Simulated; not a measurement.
# La2Fe2As2O2, r2SCAN +U: a self-consistent calculation at fixed positions

Program: an electronic-structure code (development build), plane waves with its own PAW datasets. The cell matches entry 4107570 of the Crystallography Open Database, at 1.035 times its volume per atom.

## Input

Lengths are in Å, energies in eV and positions fractional. Keys for the starting density, mixing and convergence are left out.

```yaml
crystal:
  lattice:
    - [4.081857, 0.0, 0.0]
    - [0.0, 4.081857, 0.0]
    - [0.0, 0.0, 8.841682]
  atoms:
    - { symbol: La, position: [0.25, 0.25, 0.14154] }
    - { symbol: La, position: [0.75, 0.75, 0.85846] }
    - { symbol: Fe, position: [0.75, 0.25, 0.5] }
    - { symbol: Fe, position: [0.25, 0.75, 0.5] }
    - { symbol: As, position: [0.25, 0.25, 0.6512] }
    - { symbol: As, position: [0.75, 0.75, 0.3488] }
    - { symbol: O, position: [0.75, 0.25, 0.0] }
    - { symbol: O, position: [0.25, 0.75, 0.0] }
kpoints:
  mp_grid: { grid: [5, 5, 2], shift: [0.5, 0.5, 0.0] }
magnetization:
  spin_polarized: false
scf:
  occupations: { method: fermi_dirac }
  lower_state_search: "off"
hamiltonian:
  pseudopotentials: { kind: paw }
  xc: r2scan
  hubbard:
    projectors: all-electron-ortho-atomic
    sites: [{ species: Fe, l: d, u_eff: 2.36 }]
basis:
  ecutwfc: 500
```

## Result

- Free energy: -32371.6949 eV per cell, -4046.4619 eV per atom (its zero depends on the PAW datasets)
- Energy extrapolated to zero smearing: -32371.6290 eV per cell
- Valence electrons: 96
- k-points at the start of the run: 12
- Spin: not polarised

Electrons near each atom are the smooth valence density's integral over a sphere (radii in Å: La 1.40, Fe 1.40, As 1.40, O 0.95). The spheres may overlap, only waves up to 11 Å⁻¹ are summed, and the values aren't ionic charges.

| Atom | Electrons |
|---|---|
| La 1 | 8.22 |
| La 2 | 8.22 |
| Fe 3 | 15.72 |
| Fe 4 | 15.72 |
| As 5 | 14.27 |
| As 6 | 14.27 |
| O 7 | 5.74 |
| O 8 | 5.74 |

Eigenvalues of the Hubbard occupation matrices (for one spin):

- Fe 3 3d: 0.57 0.65 0.65 0.81 0.84
- Fe 4 3d: 0.57 0.65 0.65 0.81 0.84

Long-wave Fourier components of the smooth valence density, as its integral over the cell times exp(-iG·r), in electrons:

| h k l | d, Å | Re | Im |
|---|---|---|---|
| 0 0 1 | 8.842 | -23.5 | 0.00 |
| 0 0 2 | 4.421 | 27.4 | 0.00 |
| 0 1 1 | 3.706 | 10.1 | 0.00 |
| 0 1 -1 | 3.706 | -10.1 | 0.00 |
| 1 0 1 | 3.706 | 10.1 | 0.00 |
| 1 0 -1 | 3.706 | -10.1 | 0.00 |
| 0 1 2 | 2.999 | -26.9 | 0.00 |
| 0 1 -2 | 2.999 | 26.9 | 0.00 |
| 1 0 2 | 2.999 | -26.9 | 0.00 |
| 1 0 -2 | 2.999 | 26.9 | 0.00 |
| 0 0 3 | 2.947 | -1.42 | 0.00 |
| 1 1 0 | 2.886 | 4.21 | 0.00 |
| 1 -1 0 | 2.886 | -4.21 | 0.00 |
| 1 1 1 | 2.744 | -6.45 | 0.00 |

A later search on this cell and these settings reached a state 2.6 meV per atom lower, so the state above isn't the ground state.
